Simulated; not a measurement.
# Nb2P2, B3LYP: a self-consistent calculation at fixed positions

Program: an electronic-structure code (development build), plane waves with its own PAW datasets. The cell matches entry 9008973 of the Crystallography Open Database, at 0.985 times its volume per atom.

## Input

Lengths are in Å, energies in eV and positions fractional. Keys for the starting density, mixing and convergence are left out.

```yaml
crystal:
  lattice:
    - [0.0, 3.307946, 0.0]
    - [3.307946, 0.0, 0.0]
    - [1.653973, 1.653973, -5.660815]
  atoms:
    - { symbol: Nb, position: [0.0, 0.0, 0.0] }
    - { symbol: Nb, position: [0.75, 0.25, 0.5] }
    - { symbol: P, position: [0.5, 0.5, 0.0] }
    - { symbol: P, position: [0.25, 0.75, 0.5] }
kpoints:
  mp_grid: { grid: [4, 4, 2], shift: [0, 0, 0] }
magnetization:
  spin_polarized: false
scf:
  occupations: { method: fermi_dirac, width: 0.0281 }
hamiltonian:
  pseudopotentials: { kind: paw }
  xc: b3lyp
basis:
  ecutwfc: 420
```

## Result

The hybrid ran on the mesh above. Its free energy and density were then corrected to a 6×6×3 mesh, by adding the change that a BLYP run showed between the two meshes.

- Free energy: -10647.3285 eV per cell, -2661.8321 eV per atom (its zero depends on the PAW datasets)
- Valence electrons: 36
- k-points at the start of the run: 14
- Spin: not polarised

Electrons near each atom are the smooth valence density's integral over a sphere (radii in Å: Nb 1.40, P 1.39). The spheres may overlap, only waves up to 11 Å⁻¹ are summed, and the values aren't ionic charges.

| Atom | Electrons |
|---|---|
| Nb 1 | 11.78 |
| Nb 2 | 11.78 |
| P 3 | 5.26 |
| P 4 | 5.26 |

Long-wave Fourier components of the smooth valence density, as its integral over the cell times exp(-iG·r), in electrons:

| h k l | d, Å | Re | Im |
|---|---|---|---|
| 0 1 0 | 3.175 | 5.23 | -5.23 |
| 0 1 1 | 3.175 | 5.23 | 5.23 |
| 1 0 0 | 3.175 | 5.23 | 5.23 |
| 1 0 1 | 3.175 | 5.23 | -5.23 |
| 0 0 2 | 2.830 | 16.0 | 0.00 |
| 0 1 2 | 2.488 | 4.22 | -4.22 |
| 0 1 -1 | 2.488 | 4.22 | 4.22 |
| 1 0 2 | 2.488 | 4.22 | 4.22 |
| 1 0 -1 | 2.488 | 4.22 | -4.22 |
| 1 1 0 | 2.162 | 9.63 | 0.00 |
| 1 1 2 | 2.162 | 9.61 | 0.00 |
| 1 -1 1 | 2.162 | 9.62 | 0.00 |
| 1 -1 -1 | 2.162 | 9.62 | 0.00 |
| 0 1 3 | 1.869 | 3.00 | 3.00 |

This state isn't known to be the ground state.
